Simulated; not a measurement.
# O6B2Tl6Bi, r2SCAN: a self-consistent calculation at fixed positions

Program: an electronic-structure code (development build), plane waves with its own PAW datasets. The cell is a crystal's, with a point defect. It was generated, and needn't be a real material.

## Input

Lengths are in Å, energies in eV and positions fractional. Keys for the starting density, mixing and convergence are left out.

```yaml
crystal:
  lattice:
    - [9.764357, 0.018108, 0.015121]
    - [-4.866497, 8.418486, -0.002842]
    - [0.006154, 0.002218, 3.961345]
  atoms:
    - { symbol: O, position: [0.56793, 0.167407, 0.230632] }
    - { symbol: O, position: [0.416881, 0.591753, 0.749777] }
    - { symbol: O, position: [0.859828, 0.412565, 0.254762] }
    - { symbol: O, position: [0.434342, 0.835542, 0.744238] }
    - { symbol: O, position: [0.603795, 0.430654, 0.251625] }
    - { symbol: O, position: [0.160599, 0.574227, 0.715884] }
    - { symbol: B, position: [0.658074, 0.336924, 0.244921] }
    - { symbol: B, position: [0.320366, 0.657857, 0.775324] }
    - { symbol: Tl, position: [0.294513, 0.354674, 0.240894] }
    - { symbol: Tl, position: [0.938788, 0.291535, 0.740559] }
    - { symbol: Tl, position: [0.654627, 0.94345, 0.248171] }
    - { symbol: Tl, position: [0.713702, 0.653099, 0.769542] }
    - { symbol: Tl, position: [0.058871, 0.704074, 0.270416] }
    - { symbol: Tl, position: [0.350206, 0.058791, 0.777639] }
    - { symbol: Bi, position: [0.976177, 0.03463, 0.052742] }
kpoints:
  mp_grid: { grid: [2, 2, 5], shift: [0.5, 0.0, 0.0] }
magnetization:
  spin_polarized: false
scf:
  occupations: { method: fermi_dirac }
  lower_state_search: "off"
hamiltonian:
  pseudopotentials: { kind: paw }
  xc: r2scan
total_charge: -2
basis:
  ecutwfc: 500
```

## Result

- Free energy: -84872.8393 eV per cell, -5658.1893 eV per atom (its zero depends on the PAW datasets)
- Energy extrapolated to zero smearing: -84872.7818 eV per cell
- Valence electrons: 137
- k-points at the start of the run: 10
- Spin: not polarised

Electrons near each atom are the smooth valence density's integral over a sphere (radii in Å: O 0.95, B 1.15, Tl 1.40, Bi 1.40). The spheres may overlap, only waves up to 11 Å⁻¹ are summed, and the values aren't ionic charges.

| Atom | Electrons |
|---|---|
| O 1 | 5.77 |
| O 2 | 5.80 |
| O 3 | 5.60 |
| O 4 | 5.68 |
| O 5 | 5.94 |
| O 6 | 5.82 |
| B 7 | 4.78 |
| B 8 | 4.82 |
| Tl 9 | 11.22 |
| Tl 10 | 11.26 |
| Tl 11 | 11.25 |
| Tl 12 | 11.20 |
| Tl 13 | 11.19 |
| Tl 14 | 11.20 |
| Bi 15 | 12.96 |

Long-wave Fourier components of the smooth valence density, as its integral over the cell times exp(-iG·r), in electrons:

| h k l | d, Å | Re | Im |
|---|---|---|---|
| 1 0 0 | 8.463 | -0.16 | 2.68 |
| 1 -1 0 | 8.435 | -2.66 | 6.12 |
| 0 1 0 | 8.428 | -2.17 | -2.68 |
| 2 -1 0 | 4.882 | -3.33 | 6.51 |
| 1 1 0 | 4.878 | -2.96 | -0.95 |
| 1 -2 0 | 4.862 | -0.65 | 4.78 |
| 2 0 0 | 4.231 | 7.40 | 4.03 |
| 2 -2 0 | 4.218 | 2.30 | 5.70 |
| 0 2 0 | 4.214 | 6.62 | -5.03 |
| 0 0 1 | 3.961 | 10.5 | -3.53 |
| 1 0 1 | 3.592 | 17.3 | -1.61 |
| 1 -1 1 | 3.589 | -0.90 | -1.26 |
| 0 1 1 | 3.587 | -2.36 | -5.68 |
| 0 1 -1 | 3.583 | 24.0 | -1.09 |

This state isn't known to be the ground state.
